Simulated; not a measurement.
# SmAl2Si2, PBE: a self-consistent calculation at fixed positions

Program: an electronic-structure code (development build), plane waves with its own PAW datasets. The cell is strained, with displaced atoms. It was generated, and needn't be a real material.

## Input

Lengths are in Å, energies in eV and positions fractional. Keys for the starting density, mixing and convergence are left out.

```yaml
crystal:
  lattice:
    - [4.274275, 0.000856, -0.000346]
    - [-2.136396, 3.701585, -0.000303]
    - [-0.000554, -0.00088, 6.838931]
  atoms:
    - { symbol: Sm, position: [0.951203, 0.893622, 0.013411] }
    - { symbol: Al, position: [0.344508, 0.686911, 0.639426] }
    - { symbol: Al, position: [0.681311, 0.34086, 0.358647] }
    - { symbol: Si, position: [0.300952, 0.685674, 0.297795] }
    - { symbol: Si, position: [0.659134, 0.345713, 0.772848] }
kpoints:
  mp_grid: { grid: [5, 5, 3], shift: [0.0, 0.0, 0.5] }
magnetization:
  spin_polarized: false
scf:
  occupations: { method: fermi_dirac }
  lower_state_search: "off"
hamiltonian:
  pseudopotentials: { kind: paw }
  xc: pbe
basis:
  ecutwfc: 420
```

## Result

- Free energy: -10587.7244 eV per cell, -2117.5449 eV per atom (its zero depends on the PAW datasets)
- Energy extrapolated to zero smearing: -10587.3176 eV per cell
- Valence electrons: 30
- k-points at the start of the run: 38
- Spin: not polarised

Electrons near each atom are the smooth valence density's integral over a sphere (radii in Å: Sm 1.40, Al 1.40, Si 1.40). The spheres may overlap, only waves up to 11 Å⁻¹ are summed, and the values aren't ionic charges.

| Atom | Electrons |
|---|---|
| Sm 1 | 13.77 |
| Al 2 | 2.13 |
| Al 3 | 2.13 |
| Si 4 | 3.58 |
| Si 5 | 3.39 |

Long-wave Fourier components of the smooth valence density, as the integral over the cell of the density times exp(-iG·r), in electrons:

| h k l | d, Å | Re | Im |
|---|---|---|---|
| 0 0 1 | 6.839 | 10.5 | -1.07 |
| 1 0 0 | 3.702 | 7.38 | 3.00 |
| 0 1 0 | 3.702 | 5.44 | 6.76 |
| 1 -1 0 | 3.701 | 6.55 | -4.19 |
| 0 0 2 | 3.420 | 6.54 | -0.29 |
| 1 0 -1 | 3.256 | 10.6 | 4.55 |
| 0 1 -1 | 3.256 | 5.76 | 5.97 |
| 1 0 1 | 3.256 | 7.99 | 2.25 |
| 0 1 1 | 3.255 | 9.58 | 4.38 |
| 1 -1 -1 | 3.255 | 8.40 | -3.57 |
| 1 -1 1 | 3.255 | 10.3 | -4.05 |
| 1 0 -2 | 2.512 | 6.83 | 3.34 |
| 0 1 -2 | 2.512 | 5.26 | 5.58 |
| 1 0 2 | 2.512 | 7.43 | 0.77 |

This state isn't known to be the ground state. Spin polarisation was switched off, and a magnetic state may lie much lower.
